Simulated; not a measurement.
# LuCu, r2SCAN: a self-consistent calculation at fixed positions

Program: an electronic-structure code (development build), plane waves with its own PAW datasets. The system is an isolated atom, molecule or cluster in a periodic box.

## Input

Lengths are in Å, energies in eV and positions fractional. Keys for the starting density, mixing and convergence are left out.

```yaml
crystal:
  lattice:
    - [12.465729, 0.0, 0.0]
    - [0.0, 10.706732, 0.0]
    - [0.0, 0.0, 11.243893]
  atoms:
    - { symbol: Lu, position: [0.649334745, 0.401341132, 0.614654256], spin: 1.0 }
    - { symbol: Cu, position: [0.350665255, 0.598658868, 0.385345744], spin: 1.0 }
kpoints:
  mp_grid: { grid: [1, 1, 1], shift: [0.0, 0.0, 0.0] }
magnetization:
  spin_polarized: true
scf:
  occupations: { method: fermi_dirac, width: 0.0516 }
hamiltonian:
  pseudopotentials: { kind: paw }
  xc: r2scan
basis:
  ecutwfc: 500
```

## Result

- Free energy: -21366.9754 eV per cell, -10683.4877 eV per atom (its zero depends on the PAW datasets)
- Energy extrapolated to zero smearing: -21366.9455 eV per cell
- Valence electrons: 44
- k-points at the start of the run: 1
- Spin: collinear
- Total spin moment of the cell: about 1.5 μB

Electrons near each atom are the smooth valence density's integral over a sphere (radii in Å: Lu 1.40, Cu 1.40). The spheres may overlap, only waves up to 11 Å⁻¹ are summed, and the values aren't ionic charges. The spin moments are the program's own, from other spheres that don't overlap.

| Atom | Electrons | Spin moment, μB |
|---|---|---|
| Lu 1 | 22.65 | 0.69 |
| Cu 2 | 17.97 | 0.61 |

Long-wave Fourier components of the smooth valence density, as its integral over the cell times exp(-iG·r), in electrons:

| h k l | d, Å | Re | Im |
|---|---|---|---|
| 1 0 0 | 12.466 | -25.4 | 4.23 |
| 0 0 1 | 11.244 | -32.1 | 3.41 |
| 0 1 0 | 10.707 | -34.6 | -2.98 |
| 1 0 1 | 8.349 | -3.63 | -4.85 |
| 1 0 -1 | 8.349 | 40.6 | -1.06 |
| 1 1 0 | 8.122 | 39.4 | -1.52 |
| 1 -1 0 | 8.122 | 0.55 | -4.83 |
| 0 1 1 | 7.754 | 41.0 | -0.48 |
| 0 1 -1 | 7.754 | 9.45 | 4.64 |
| 1 1 1 | 6.584 | -20.5 | 3.90 |
| 1 1 -1 | 6.584 | -37.1 | -1.76 |
| 1 -1 1 | 6.584 | 26.2 | 3.40 |
| 1 -1 -1 | 6.584 | -27.0 | 3.35 |
| 2 0 0 | 6.233 | -12.0 | -4.21 |

This state isn't known to be the ground state.
